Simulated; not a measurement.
# Yb2B2O6, PBE: a self-consistent calculation at fixed positions

Program: an electronic-structure code (development build), plane waves with its own PAW datasets. The cell is disordered. It was generated, and needn't be a real material.

## Input

Lengths are in Å, energies in eV and positions fractional. Keys for the starting density, mixing and convergence are left out.

```yaml
crystal:
  lattice:
    - [6.064777, 0.429335, -1.341487]
    - [-0.69162, 4.1924, -0.278662]
    - [-0.021556, 0.193519, 4.551624]
  atoms:
    - { symbol: Yb, position: [0.726575, 0.654734, 0.853966] }
    - { symbol: Yb, position: [0.03673, 0.368825, 0.436802] }
    - { symbol: B, position: [0.597815, 0.097756, 0.479122] }
    - { symbol: B, position: [0.17714, 0.886174, 0.199957] }
    - { symbol: O, position: [0.30822, 0.534909, 0.128428] }
    - { symbol: O, position: [0.029459, 0.087116, 0.893342] }
    - { symbol: O, position: [0.379188, 0.745382, 0.501195] }
    - { symbol: O, position: [0.217278, 0.861634, 0.748222] }
    - { symbol: O, position: [0.409558, 0.274242, 0.91647] }
    - { symbol: O, position: [0.660817, 0.15233, 0.108417] }
kpoints:
  mp_grid: { grid: [3, 4, 4], shift: [0.5, 0.5, 0.0] }
magnetization:
  spin_polarized: false
scf:
  occupations: { method: fermi_dirac }
  lower_state_search: "off"
hamiltonian:
  pseudopotentials: { kind: paw }
  xc: pbe
basis:
  ecutwfc: 420
```

## Result

- Free energy: -31290.7716 eV per cell, -3129.0772 eV per atom (its zero depends on the PAW datasets)
- Energy extrapolated to zero smearing: -31290.6256 eV per cell
- Valence electrons: 90
- k-points at the start of the run: 24
- Spin: not polarised

Electrons near each atom are the smooth valence density's integral over a sphere (radii in Å: Yb 1.40, B 1.15, O 0.95). The spheres may overlap, only waves up to 11 Å⁻¹ are summed, and the values aren't ionic charges.

| Atom | Electrons |
|---|---|
| Yb 1 | 22.01 |
| Yb 2 | 22.05 |
| B 3 | 2.31 |
| B 4 | 2.60 |
| O 5 | 5.49 |
| O 6 | 5.55 |
| O 7 | 5.54 |
| O 8 | 5.44 |
| O 9 | 5.40 |
| O 10 | 5.53 |

Long-wave Fourier components of the smooth valence density, as the integral over the cell of the density times exp(-iG·r), in electrons:

| h k l | d, Å | Re | Im |
|---|---|---|---|
| 1 0 0 | 6.057 | 9.77 | 1.76 |
| 0 0 1 | 4.444 | 3.41 | 9.99 |
| 0 1 0 | 4.242 | -16.2 | 0.04 |
| 1 0 -1 | 4.029 | -4.60 | 19.5 |
| 1 -1 0 | 3.619 | 2.84 | 9.36 |
| 1 1 0 | 3.346 | -12.8 | -16.7 |
| 1 0 1 | 3.258 | -25.7 | 8.63 |
| 0 1 -1 | 3.132 | 21.9 | 6.19 |
| 2 0 0 | 3.028 | -4.32 | -10.5 |
| 0 1 1 | 3.008 | -10.6 | 10.7 |
| 1 -1 -1 | 2.949 | 5.64 | -37.8 |
| 1 1 -1 | 2.895 | -5.33 | 13.0 |
| 2 0 -1 | 2.805 | -22.2 | 15.6 |
| 1 -1 1 | 2.682 | 37.7 | -0.58 |

This state isn't known to be the ground state.
